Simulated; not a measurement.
# Ru2As4, PBE: a self-consistent calculation at fixed positions

Program: an electronic-structure code (development build), plane waves with its own PAW datasets. The cell is strained, with displaced atoms. It was generated, and needn't be a real material.

## Input

Lengths are in Å, energies in eV and positions fractional. Keys for the starting density, mixing and convergence are left out.

```yaml
crystal:
  lattice:
    - [5.311122, 0.121262, 0.023558]
    - [0.13814, 6.118751, -0.126516]
    - [0.012884, -0.060737, 3.031529]
  atoms:
    - { symbol: Ru, position: [0.992076, 0.006074, 0.995511] }
    - { symbol: Ru, position: [0.496157, 0.491021, 0.518557] }
    - { symbol: As, position: [0.159016, 0.367678, 0.98735] }
    - { symbol: As, position: [0.851929, 0.64759, 0.033918] }
    - { symbol: As, position: [0.679652, 0.137445, 0.502712] }
    - { symbol: As, position: [0.334362, 0.868447, 0.468283] }
kpoints:
  mp_grid: { grid: [4, 3, 6], shift: [0.5, 0.0, 0.5] }
magnetization:
  spin_polarized: false
scf:
  occupations: { method: fermi_dirac }
  lower_state_search: "off"
hamiltonian:
  pseudopotentials: { kind: paw }
  xc: pbe
basis:
  ecutwfc: 420
```

## Result

- Free energy: -31183.4499 eV per cell, -5197.2416 eV per atom (its zero depends on the PAW datasets)
- Energy extrapolated to zero smearing: -31183.4437 eV per cell
- Valence electrons: 92
- k-points at the start of the run: 36
- Spin: not polarised

Electrons near each atom are the smooth valence density's integral over a sphere (radii in Å: Ru 1.40, As 1.40). The spheres may overlap, only waves up to 11 Å⁻¹ are summed, and the values aren't ionic charges.

| Atom | Electrons |
|---|---|
| Ru 1 | 15.66 |
| Ru 2 | 15.42 |
| As 3 | 14.41 |
| As 4 | 14.33 |
| As 5 | 14.54 |
| As 6 | 14.30 |

Long-wave Fourier components of the smooth valence density, as its integral over the cell times exp(-iG·r), in electrons:

| h k l | d, Å | Re | Im |
|---|---|---|---|
| 0 1 0 | 6.110 | 0.73 | -0.85 |
| 1 0 0 | 5.307 | 2.60 | 0.37 |
| 1 1 0 | 4.100 | 8.93 | 2.56 |
| 1 -1 0 | 3.919 | 7.20 | 1.33 |
| 0 2 0 | 3.055 | 13.3 | 0.82 |
| 0 0 1 | 3.030 | 0.01 | -1.74 |
| 0 1 -1 | 2.760 | -10.3 | 2.23 |
| 1 2 0 | 2.702 | 30.3 | -4.52 |
| 0 1 1 | 2.671 | -3.00 | -0.29 |
| 2 0 0 | 2.653 | 0.19 | 2.64 |
| 1 0 1 | 2.643 | 36.4 | -1.06 |
| 1 0 -1 | 2.620 | 35.1 | 0.29 |
| 1 -2 0 | 2.597 | -31.2 | 0.88 |
| 2 1 0 | 2.475 | -25.7 | 2.51 |

This state isn't known to be the ground state.
